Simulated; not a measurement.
# Y3F9, r2SCAN: a self-consistent calculation at fixed positions

Program: an electronic-structure code (development build), plane waves with its own PAW datasets. The cell is strained, with displaced atoms. It was generated, and needn't be a real material.

## Input

Lengths are in Å, energies in eV and positions fractional. Keys for the starting density, mixing and convergence are left out.

```yaml
crystal:
  lattice:
    - [5.632337, -0.012833, -0.009966]
    - [-0.012833, 5.570235, -0.01846]
    - [-0.009966, -0.01846, 5.518416]
  atoms:
    - { symbol: "Y", position: [0.441493, 0.556063, 0.014175] }
    - { symbol: "Y", position: [0.997509, 0.460124, 0.543252] }
    - { symbol: "Y", position: [0.455555, 0.970603, 0.546208] }
    - { symbol: F, position: [0.483624, 0.551577, 0.486625] }
    - { symbol: F, position: [0.290152, 0.204913, 0.244695] }
    - { symbol: F, position: [0.722072, 0.28464, 0.218709] }
    - { symbol: F, position: [0.699855, 0.717576, 0.231827] }
    - { symbol: F, position: [0.215823, 0.753048, 0.2673] }
    - { symbol: F, position: [0.222859, 0.759729, 0.765861] }
    - { symbol: F, position: [0.745895, 0.750658, 0.782677] }
    - { symbol: F, position: [0.717277, 0.168446, 0.732363] }
    - { symbol: F, position: [0.206932, 0.258449, 0.755379] }
kpoints:
  mp_grid: { grid: [3, 3, 3], shift: [0.5, 0.5, 0.0] }
magnetization:
  spin_polarized: false
scf:
  occupations: { method: fermi_dirac, width: 0.0595 }
  lower_state_search: "off"
hamiltonian:
  pseudopotentials: { kind: paw }
  xc: r2scan
basis:
  ecutwfc: 500
```

## Result

- Free energy: -18888.5944 eV per cell, -1574.0495 eV per atom (its zero depends on the PAW datasets)
- Energy extrapolated to zero smearing: -18888.5944 eV per cell
- Valence electrons: 96
- k-points at the start of the run: 14
- Spin: not polarised

Electrons near each atom are the smooth valence density's integral over a sphere (radii in Å: Y 1.40, F 0.96). The spheres may overlap, only waves up to 11 Å⁻¹ are summed, and the values aren't ionic charges.

| Atom | Electrons |
|---|---|
| Y 1 | 8.84 |
| Y 2 | 8.65 |
| Y 3 | 8.83 |
| F 4 | 6.77 |
| F 5 | 6.72 |
| F 6 | 6.70 |
| F 7 | 6.77 |
| F 8 | 6.77 |
| F 9 | 6.81 |
| F 10 | 6.73 |
| F 11 | 6.75 |
| F 12 | 6.80 |

Long-wave Fourier components of the smooth valence density, as its integral over the cell times exp(-iG·r), in electrons:

| h k l | d, Å | Re | Im |
|---|---|---|---|
| 1 0 0 | 5.632 | -16.2 | -5.41 |
| 0 1 0 | 5.570 | -11.3 | 5.53 |
| 0 0 1 | 5.518 | -11.0 | 2.98 |
| 1 -1 0 | 3.970 | -2.39 | 4.28 |
| 1 1 0 | 3.951 | -0.12 | -4.99 |
| 1 0 -1 | 3.949 | -0.42 | -3.34 |
| 1 0 1 | 3.935 | -0.39 | 7.59 |
| 0 1 -1 | 3.933 | -0.96 | -3.33 |
| 0 1 1 | 3.907 | -0.89 | 6.57 |
| 1 -1 1 | 3.226 | 3.51 | -3.64 |
| 1 1 -1 | 3.224 | 12.7 | 9.89 |
| 1 -1 -1 | 3.219 | 19.4 | 3.67 |
| 1 1 1 | 3.202 | 4.27 | -1.40 |
| 2 0 0 | 2.816 | -21.1 | -4.42 |

This state isn't known to be the ground state.
